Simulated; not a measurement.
# La2Si4Al2Sn, r2SCAN: a self-consistent calculation at fixed positions

Program: an electronic-structure code (development build), plane waves with its own PAW datasets. The cell is a crystal's, with a point defect. It was generated, and needn't be a real material.

## Input

Lengths are in Å, energies in eV and positions fractional. Keys for the starting density, mixing and convergence are left out.

```yaml
crystal:
  lattice:
    - [2.27612, 3.814105, -0.062061]
    - [-2.217799, 3.780433, -0.023237]
    - [-0.105822, -0.134231, 12.34745]
  atoms:
    - { symbol: La, position: [0.013964, 0.016071, 0.184742] }
    - { symbol: La, position: [0.005101, 0.008331, 0.811638] }
    - { symbol: Si, position: [0.339912, 0.314374, 0.001395] }
    - { symbol: Si, position: [0.665237, 0.651668, 0.996388] }
    - { symbol: Si, position: [0.322871, 0.345785, 0.361089] }
    - { symbol: Si, position: [0.684384, 0.666418, 0.62892] }
    - { symbol: Al, position: [0.313756, 0.332035, 0.581597] }
    - { symbol: Al, position: [0.667116, 0.639295, 0.421268] }
    - { symbol: Sn, position: [0.932747, 0.041888, 0.51892] }
kpoints:
  mp_grid: { grid: [5, 5, 2], shift: [0.5, 0.5, 0.0] }
magnetization:
  spin_polarized: false
scf:
  occupations: { method: fermi_dirac }
  lower_state_search: "off"
hamiltonian:
  pseudopotentials: { kind: paw }
  xc: r2scan
basis:
  ecutwfc: 500
```

## Result

- Free energy: -22205.8462 eV per cell, -2467.3162 eV per atom (its zero depends on the PAW datasets)
- Energy extrapolated to zero smearing: -22205.7762 eV per cell
- Valence electrons: 58
- k-points at the start of the run: 26
- Spin: not polarised

Electrons near each atom are the smooth valence density's integral over a sphere (radii in Å: La 1.40, Si 1.40, Al 1.40, Sn 1.40). The spheres may overlap, only waves up to 11 Å⁻¹ are summed, and the values aren't ionic charges.

| Atom | Electrons |
|---|---|
| La 1 | 8.09 |
| La 2 | 8.10 |
| Si 3 | 3.19 |
| Si 4 | 3.19 |
| Si 5 | 3.26 |
| Si 6 | 3.41 |
| Al 7 | 2.31 |
| Al 8 | 2.21 |
| Sn 9 | 12.57 |

Long-wave Fourier components of the smooth valence density, as its integral over the cell times exp(-iG·r), in electrons:

| h k l | d, Å | Re | Im |
|---|---|---|---|
| 0 0 1 | 12.344 | -7.70 | 1.62 |
| 0 0 2 | 6.172 | 7.68 | -3.08 |
| 0 0 3 | 4.115 | -13.5 | 3.58 |
| 1 0 0 | 3.892 | 15.7 | 3.35 |
| 0 1 0 | 3.842 | 15.5 | -3.70 |
| 1 1 0 | 3.796 | 15.7 | -0.18 |
| 1 0 -1 | 3.740 | -2.26 | -5.42 |
| 1 0 1 | 3.685 | -6.89 | -2.96 |
| 0 1 1 | 3.672 | -5.90 | 3.27 |
| 0 1 -1 | 3.665 | -3.09 | 0.59 |
| 1 1 -1 | 3.651 | -5.59 | -3.11 |
| 1 1 1 | 3.606 | -4.16 | -1.07 |
| 1 0 -2 | 3.331 | -2.25 | 6.29 |
| 0 1 2 | 3.267 | 0.95 | -4.10 |

This state isn't known to be the ground state.
